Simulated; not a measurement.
# Sc4Pt6Si4, r2SCAN: a self-consistent calculation at fixed positions

Program: an electronic-structure code (development build), plane waves with its own PAW datasets. The cell is a known structure type with other elements put in, at an estimated volume, with no exact symmetry. It was generated, and needn't be a real material.

## Input

Lengths are in Å, energies in eV and positions fractional. Keys for the starting density, mixing and convergence are left out.

```yaml
crystal:
  lattice:
    - [6.44979313, 0.07781125, -0.10476891]
    - [0.10638643, 8.81130924, 0.10960019]
    - [-0.06654333, 0.0509144, 4.14873439]
  atoms:
    - { symbol: Sc, position: [0.394675, 0.168866, 0.999456] }
    - { symbol: Sc, position: [0.608625, 0.826595, 0.999494] }
    - { symbol: Sc, position: [0.893981, 0.329577, 0.002266] }
    - { symbol: Sc, position: [0.103631, 0.673177, 0.996601] }
    - { symbol: Pt, position: [0.192721, 0.41253, 0.496643] }
    - { symbol: Pt, position: [0.812827, 0.580238, 0.498922] }
    - { symbol: Pt, position: [0.688429, 0.088837, 0.492182] }
    - { symbol: Pt, position: [0.305937, 0.913682, 0.499719] }
    - { symbol: Pt, position: [0.0065, 0.998381, 0.998051] }
    - { symbol: Pt, position: [0.504917, 0.5036, 0.007649] }
    - { symbol: Si, position: [0.079506, 0.148347, 0.503501] }
    - { symbol: Si, position: [0.921553, 0.84981, 0.486744] }
    - { symbol: Si, position: [0.573241, 0.351797, 0.485704] }
    - { symbol: Si, position: [0.419066, 0.652764, 0.499621] }
kpoints:
  mp_grid: { grid: [3, 2, 4], shift: [0.0, 0.0, 0.5] }
magnetization:
  spin_polarized: false
scf:
  occupations: { method: fermi_dirac }
  lower_state_search: "off"
hamiltonian:
  pseudopotentials: { kind: paw }
  xc: r2scan
basis:
  ecutwfc: 500
```

## Result

- Free energy: -86356.6592 eV per cell, -6168.3328 eV per atom (its zero depends on the PAW datasets)
- Energy extrapolated to zero smearing: -86356.6001 eV per cell
- Valence electrons: 168
- k-points at the start of the run: 12
- Spin: not polarised

Electrons near each atom are the smooth valence density's integral over a sphere (radii in Å: Sc 1.40, Pt 1.40, Si 1.40). The spheres may overlap, only waves up to 11 Å⁻¹ are summed, and the values aren't ionic charges.

| Atom | Electrons |
|---|---|
| Sc 1 | 9.47 |
| Sc 2 | 9.46 |
| Sc 3 | 9.47 |
| Sc 4 | 9.49 |
| Pt 5 | 17.13 |
| Pt 6 | 17.11 |
| Pt 7 | 17.13 |
| Pt 8 | 17.17 |
| Pt 9 | 17.22 |
| Pt 10 | 17.23 |
| Si 11 | 3.77 |
| Si 12 | 3.74 |
| Si 13 | 3.84 |
| Si 14 | 3.77 |

Long-wave Fourier components of the smooth valence density, as its integral over the cell times exp(-iG·r), in electrons:

| h k l | d, Å | Re | Im |
|---|---|---|---|
| 0 1 0 | 8.807 | -0.28 | -0.04 |
| 1 0 0 | 6.446 | 0.36 | -0.45 |
| 1 1 0 | 5.264 | 3.93 | -1.37 |
| 1 -1 0 | 5.141 | 2.99 | -2.05 |
| 0 2 0 | 4.404 | 34.2 | 0.00 |
| 0 0 1 | 4.146 | -4.05 | -1.79 |
| 0 1 1 | 3.788 | -0.27 | 1.81 |
| 0 1 -1 | 3.715 | 0.99 | 0.66 |
| 1 2 0 | 3.679 | 24.2 | 1.56 |
| 1 -2 0 | 3.595 | -23.1 | -1.18 |
| 1 0 -1 | 3.540 | -0.75 | -0.43 |
| 1 0 1 | 3.436 | 0.66 | 1.37 |
| 1 -1 -1 | 3.294 | 25.7 | -0.20 |
| 1 1 -1 | 3.276 | 24.4 | -0.57 |

This state isn't known to be the ground state.
